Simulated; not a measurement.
# PtCu, a composed functional: a self-consistent calculation at fixed positions

Program: an electronic-structure code (development build), plane waves with its own PAW datasets. The system is an isolated atom, molecule or cluster in a periodic box.

## Input

Lengths are in Å, energies in eV and positions fractional. Keys for the starting density, mixing and convergence are left out.

```yaml
crystal:
  lattice:
    - [13.767077, 0.0, 0.0]
    - [0.0, 13.767077, 0.0]
    - [0.0, 0.0, 13.767077]
  atoms:
    - { symbol: Pt, position: [0.5, 0.5, 0.318407356], spin: 2.0 }
    - { symbol: Cu, position: [0.5, 0.5, 0.681592644], spin: 1.0 }
kpoints:
  mp_grid: { grid: [1, 1, 1], shift: [0.0, 0.0, 0.0] }
magnetization:
  spin_polarized: true
scf:
  occupations: { method: gaussian, width: 0.1127 }
hamiltonian:
  pseudopotentials: { kind: paw }
  xc: { exchange: { rpw86: 0.2, rpbe: 0.8 }, correlation: lyp }
basis:
  ecutwfc: 420
```

## Result

- Free energy: -19164.2763 eV per cell, -9582.1381 eV per atom (its zero depends on the PAW datasets)
- Energy extrapolated to zero smearing: -19164.2384 eV per cell
- Valence electrons: 37
- k-points at the start of the run: 1
- Spin: collinear
- Total spin moment of the cell: about 1.0 μB

Electrons near each atom are the smooth valence density's integral over a sphere (radii in Å: Pt 1.40, Cu 1.40). The spheres may overlap, only waves up to 11 Å⁻¹ are summed, and the values aren't ionic charges. The spin moments are the program's own, from other spheres that don't overlap.

| Atom | Electrons | Spin moment, μB |
|---|---|---|
| Pt 1 | 16.42 | 1.74 |
| Cu 2 | 17.85 | -0.72 |

Long-wave Fourier components of the smooth valence density, as its integral over the cell times exp(-iG·r), in electrons:

| h k l | d, Å | Re | Im |
|---|---|---|---|
| 0 0 1 | 13.767 | -15.1 | 0.93 |
| 0 1 0 | 13.767 | -36.2 | 0.00 |
| 1 0 0 | 13.767 | -36.2 | 0.00 |
| 0 1 1 | 9.735 | 14.8 | -1.12 |
| 0 1 -1 | 9.735 | 14.8 | 1.12 |
| 1 0 1 | 9.735 | 14.8 | -1.12 |
| 1 0 -1 | 9.735 | 14.8 | 1.12 |
| 1 1 0 | 9.735 | 35.4 | 0.00 |
| 1 -1 0 | 9.735 | 35.4 | 0.00 |
| 1 1 1 | 7.948 | -14.5 | 1.30 |
| 1 1 -1 | 7.948 | -14.5 | -1.30 |
| 1 -1 1 | 7.948 | -14.5 | 1.30 |
| 1 -1 -1 | 7.948 | -14.5 | -1.30 |
| 0 0 2 | 6.883 | -22.2 | -1.22 |

This state isn't known to be the ground state.
